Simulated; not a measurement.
# B4Pd4Ir4, a composed functional: a self-consistent calculation at fixed positions

Program: an electronic-structure code (development build), plane waves with its own PAW datasets. The cell is strained, with displaced atoms. It was generated, and needn't be a real material.

## Input

Lengths are in Å, energies in eV and positions fractional. Keys for the starting density, mixing and convergence are left out.

```yaml
crystal:
  lattice:
    - [0.01936, 4.452863, 3.349495]
    - [-0.028019, -4.442921, 3.336325]
    - [5.077286, 0.022392, -3.349534]
  atoms:
    - { symbol: B, position: [0.701312, 0.317052, 0.959545] }
    - { symbol: B, position: [0.350372, 0.737107, 0.03987] }
    - { symbol: B, position: [0.481332, 0.589363, 0.515118] }
    - { symbol: B, position: [0.072241, 0.944809, 0.464157] }
    - { symbol: Pd, position: [0.863197, 0.544972, 0.734464] }
    - { symbol: Pd, position: [0.823067, 0.129996, 0.274916] }
    - { symbol: Pd, position: [0.870056, 0.056129, 0.760773] }
    - { symbol: Pd, position: [0.273003, 0.111524, 0.224631] }
    - { symbol: Ir, position: [0.656641, 0.628855, 0.272613] }
    - { symbol: Ir, position: [0.36092, 0.391983, 0.742696] }
    - { symbol: Ir, position: [0.137418, 0.59837, 0.231105] }
    - { symbol: Ir, position: [0.377923, 0.900683, 0.782543] }
kpoints:
  mp_grid: { grid: [4, 4, 4], shift: [0.5, 0.5, 0.5] }
magnetization:
  spin_polarized: false
scf:
  occupations: { method: methfessel_paxton, width: 0.2169 }
  lower_state_search: "off"
hamiltonian:
  pseudopotentials: { kind: paw }
  xc: { exchange: { rpw86: 0.19, rpbe: 0.81 }, correlation: pbe }
basis:
  ecutwfc: 420
```

## Result

- Free energy: -76425.7366 eV per cell, -6368.8114 eV per atom (its zero depends on the PAW datasets)
- Energy extrapolated to zero smearing: -76425.7392 eV per cell
- Valence electrons: 152
- k-points at the start of the run: 32
- Spin: not polarised

Electrons near each atom are the smooth valence density's integral over a sphere (radii in Å: B 1.15, Pd 1.40, Ir 1.40). The spheres may overlap, only waves up to 11 Å⁻¹ are summed, and the values aren't ionic charges.

| Atom | Electrons |
|---|---|
| B 1 | 3.21 |
| B 2 | 3.29 |
| B 3 | 3.23 |
| B 4 | 3.17 |
| Pd 5 | 17.43 |
| Pd 6 | 17.44 |
| Pd 7 | 17.46 |
| Pd 8 | 17.45 |
| Ir 9 | 16.37 |
| Ir 10 | 16.27 |
| Ir 11 | 16.34 |
| Ir 12 | 16.27 |

Long-wave Fourier components of the smooth valence density, as its integral over the cell times exp(-iG·r), in electrons:

| h k l | d, Å | Re | Im |
|---|---|---|---|
| 0 0 1 | 5.073 | 1.38 | -0.06 |
| 1 0 0 | 4.742 | 5.20 | 1.21 |
| 0 1 -1 | 4.740 | 4.08 | 1.39 |
| 1 0 -1 | 4.725 | 1.46 | -3.07 |
| 0 1 0 | 4.707 | 0.63 | -2.43 |
| 1 -1 0 | 4.448 | 2.24 | 2.81 |
| 1 -1 1 | 3.362 | -6.18 | -4.02 |
| 1 1 -1 | 3.343 | 1.80 | -0.48 |
| 1 -1 -1 | 3.327 | -8.64 | 1.29 |
| 0 1 -2 | 2.868 | -0.85 | -1.97 |
| 1 0 1 | 2.865 | -5.75 | -8.08 |
| 1 0 -2 | 2.853 | 1.04 | -0.71 |
| 0 1 1 | 2.846 | 2.09 | -2.78 |
| 1 1 -2 | 2.795 | 1.50 | -5.75 |

This state isn't known to be the ground state.
